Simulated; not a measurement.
# Y2Se6Ag2Ba2, PBE: a self-consistent calculation at fixed positions

Program: an electronic-structure code (development build), plane waves with its own PAW datasets. The cell is strained, with displaced atoms. It was generated, and needn't be a real material.

## Input

Lengths are in Å, energies in eV and positions fractional. Keys for the starting density, mixing and convergence are left out.

```yaml
crystal:
  lattice:
    - [4.221473, -0.108368, 0.014383]
    - [2.290072, -6.969229, 0.051983]
    - [-0.036088, 0.067913, -10.688953]
  atoms:
    - { symbol: "Y", position: [0.955568, 0.983882, 0.934517] }
    - { symbol: "Y", position: [0.112759, 0.970206, 0.533876] }
    - { symbol: Se, position: [0.575176, 0.697351, 0.943591] }
    - { symbol: Se, position: [0.270195, 0.297113, 0.416269] }
    - { symbol: Se, position: [0.313341, 0.282415, 0.048051] }
    - { symbol: Se, position: [0.65584, 0.706719, 0.544521] }
    - { symbol: Ag, position: [0.423746, 0.947352, 0.76398] }
    - { symbol: Ag, position: [0.418671, 0.048437, 0.254545] }
    - { symbol: Se, position: [0.046924, 0.83779, 0.283055] }
    - { symbol: Se, position: [0.83967, 0.209237, 0.715174] }
    - { symbol: Ba, position: [0.268968, 0.488939, 0.754521] }
    - { symbol: Ba, position: [0.722147, 0.548265, 0.23633] }
kpoints:
  mp_grid: { grid: [5, 3, 2], shift: [0.0, 0.5, 0.5] }
magnetization:
  spin_polarized: false
scf:
  occupations: { method: fermi_dirac }
  lower_state_search: "off"
hamiltonian:
  pseudopotentials: { kind: paw }
  xc: pbe
basis:
  ecutwfc: 420
```

## Result

- Free energy: -67605.0776 eV per cell, -5633.7565 eV per atom (its zero depends on the PAW datasets)
- Energy extrapolated to zero smearing: -67605.0502 eV per cell
- Valence electrons: 176
- k-points at the start of the run: 15
- Spin: not polarised

Electrons near each atom are the smooth valence density's integral over a sphere (radii in Å: Y 1.40, Se 1.40, Ag 1.40, Ba 1.40). The spheres may overlap, only waves up to 11 Å⁻¹ are summed, and the values aren't ionic charges.

| Atom | Electrons |
|---|---|
| Y 1 | 8.84 |
| Y 2 | 9.07 |
| Se 3 | 15.12 |
| Se 4 | 15.08 |
| Se 5 | 14.96 |
| Se 6 | 15.13 |
| Ag 7 | 18.26 |
| Ag 8 | 18.21 |
| Se 9 | 15.20 |
| Se 10 | 15.31 |
| Ba 11 | 7.49 |
| Ba 12 | 7.43 |

Long-wave Fourier components of the smooth valence density, as its integral over the cell times exp(-iG·r), in electrons:

| h k l | d, Å | Re | Im |
|---|---|---|---|
| 0 0 1 | 10.688 | -4.10 | 3.24 |
| 0 1 0 | 6.908 | 31.3 | 2.64 |
| 0 1 -1 | 5.835 | 0.23 | -2.73 |
| 0 1 1 | 5.769 | -5.11 | -0.55 |
| 0 0 2 | 5.344 | -17.4 | 11.4 |
| 0 1 -2 | 4.253 | -18.5 | -0.35 |
| 0 1 2 | 4.201 | -34.0 | 9.38 |
| 1 1 0 | 4.093 | -23.7 | -20.2 |
| 1 0 0 | 3.977 | -22.0 | -17.9 |
| 1 1 -1 | 3.835 | -19.8 | -13.9 |
| 1 1 1 | 3.810 | 22.0 | 20.5 |
| 1 0 -1 | 3.730 | 8.01 | 4.36 |
| 1 0 1 | 3.724 | -29.6 | -5.79 |
| 0 0 3 | 3.563 | 12.7 | 8.31 |

This state isn't known to be the ground state.
